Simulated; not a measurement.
# SmRh3B2, PBE: a self-consistent calculation at fixed positions

Program: an electronic-structure code (development build), plane waves with its own PAW datasets. The cell matches entry 1510815 of the Crystallography Open Database, at 0.966 times its volume per atom.

## Input

Lengths are in Å, energies in eV and positions fractional. Keys for the starting density, mixing and convergence are left out.

```yaml
crystal:
  lattice:
    - [5.37057319, 0.0, 0.0]
    - [-2.68528659, 4.65105675, 0.0]
    - [0.0, 0.0, 3.07327665]
  atoms:
    - { symbol: Sm, position: [0.0, 0.0, 0.0], spin: 5.0 }
    - { symbol: Rh, position: [0.5, 0.0, 0.5], spin: 1.0 }
    - { symbol: Rh, position: [0.5, 0.5, 0.5], spin: 1.0 }
    - { symbol: Rh, position: [0.0, 0.5, 0.5], spin: 1.0 }
    - { symbol: B, position: [0.3333, 0.6667, 0.0] }
    - { symbol: B, position: [0.6666, 0.3333, 0.0] }
kpoints:
  mp_grid: { grid: [4, 4, 6], shift: [0.0, 0.0, 0.5] }
magnetization:
  spin_polarized: true
scf:
  occupations: { method: fermi_dirac }
hamiltonian:
  pseudopotentials: { kind: paw }
  xc: pbe
basis:
  ecutwfc: 420
```

## Result

- Free energy: -27768.7169 eV per cell, -4628.1195 eV per atom (its zero depends on the PAW datasets)
- Energy extrapolated to zero smearing: -27768.5758 eV per cell
- Valence electrons: 73
- k-points at the start of the run: 21
- Spin: collinear
- Total spin moment of the cell: about 5.6 μB

Electrons near each atom are the smooth valence density's integral over a sphere (radii in Å: Sm 1.40, Rh 1.40, B 1.15). The spheres may overlap, only waves up to 11 Å⁻¹ are summed, and the values aren't ionic charges. The spin moments are the program's own, from other spheres that don't overlap.

| Atom | Electrons | Spin moment, μB |
|---|---|---|
| Sm 1 | 13.90 | 5.48 |
| Rh 2 | 16.74 | -0.02 |
| Rh 3 | 16.74 | -0.02 |
| Rh 4 | 16.74 | -0.02 |
| B 5 | 3.10 | 0.00 |
| B 6 | 3.10 | 0.00 |

Long-wave Fourier components of the smooth valence density, as its integral over the cell times exp(-iG·r), in electrons:

| h k l | d, Å | Re | Im |
|---|---|---|---|
| 0 1 0 | 4.651 | -4.00 | 0.00 |
| 1 -1 0 | 4.651 | -4.00 | 0.00 |
| 1 0 0 | 4.651 | -4.00 | 0.00 |
| 0 0 1 | 3.073 | -21.0 | 0.00 |
| 1 1 0 | 2.685 | 0.15 | 0.00 |
| 1 -2 0 | 2.685 | 0.15 | 0.00 |
| 2 -1 0 | 2.685 | 0.15 | 0.00 |
| 0 1 1 | 2.564 | 15.5 | 0.00 |
| 0 1 -1 | 2.564 | 15.5 | 0.00 |
| 1 0 1 | 2.564 | 15.5 | 0.00 |
| 1 0 -1 | 2.564 | 15.5 | 0.00 |
| 1 -1 1 | 2.564 | 15.5 | 0.00 |
| 1 -1 -1 | 2.564 | 15.5 | 0.00 |
| 0 2 0 | 2.325 | 30.2 | 0.00 |

This state isn't known to be the ground state. An open f shell has many self-consistent states, and a run often ends in a higher one.
